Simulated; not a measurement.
# PI2, PBE with spin-orbit coupling: a self-consistent calculation at fixed positions

Program: an electronic-structure code (development build), plane waves with its own PAW datasets. The cell is a known structure type with other elements put in, at an estimated volume. It was generated, and needn't be a real material.

## Input

Lengths are in Å, energies in eV and positions fractional. Keys for the starting density, mixing and convergence are left out.

```yaml
crystal:
  lattice:
    - [4.242889, 0.0, 0.0]
    - [-2.121444, 3.674451, 0.0]
    - [-2.121444, 1.224817, 7.154679]
  atoms:
    - { symbol: P, position: [0.0, 0.0, 0.0] }
    - { symbol: I, position: [0.25, 0.75, 0.75] }
    - { symbol: I, position: [0.75, 0.25, 0.25] }
kpoints:
  mp_grid: { grid: [5, 5, 3], shift: [0.5, 0.5, 0.5] }
magnetization:
  noncollinear: true
  spin_orbit: true
scf:
  occupations: { method: gaussian, width: 0.1619 }
hamiltonian:
  pseudopotentials: { kind: paw_fr }
  xc: pbe
basis:
  ecutwfc: 420
```

## Result

- Free energy: -15786.2720 eV per cell, -5262.0907 eV per atom (its zero depends on the PAW datasets)
- Energy extrapolated to zero smearing: -15786.2421 eV per cell
- Valence electrons: 39
- k-points at the start of the run: 24
- Spin: spinor wavefunctions, with every site's spin moment under 0.01 μB

Electrons near each atom are the smooth valence density's integral over a sphere (radii in Å: P 1.39, I 1.40). The spheres may overlap, only waves up to 11 Å⁻¹ are summed, and the values aren't ionic charges.

| Atom | Electrons |
|---|---|
| P 1 | 3.86 |
| I 2 | 14.96 |
| I 3 | 14.96 |

Long-wave Fourier components of the smooth valence density, as its integral over the cell times exp(-iG·r), in electrons:

| h k l | d, Å | Re | Im |
|---|---|---|---|
| 0 0 1 | 7.155 | 4.10 | 0.00 |
| 1 0 0 | 3.622 | 2.31 | 0.00 |
| 1 -1 -1 | 3.622 | 2.31 | 0.00 |
| 0 1 0 | 3.622 | 2.31 | 0.00 |
| 0 0 2 | 3.577 | -20.8 | 0.00 |
| 1 0 -1 | 3.476 | -20.4 | 0.00 |
| 1 -1 0 | 3.476 | -20.4 | 0.00 |
| 0 1 1 | 3.476 | -20.4 | 0.00 |
| 0 1 -1 | 3.032 | 22.0 | 0.00 |
| 1 0 1 | 3.032 | 22.0 | 0.00 |
| 1 -1 -2 | 3.032 | 22.0 | 0.00 |
| 1 0 -2 | 2.792 | 1.33 | 0.00 |
| 1 -1 1 | 2.792 | 1.33 | 0.00 |
| 0 1 2 | 2.792 | 1.33 | 0.00 |

This state isn't known to be the ground state.
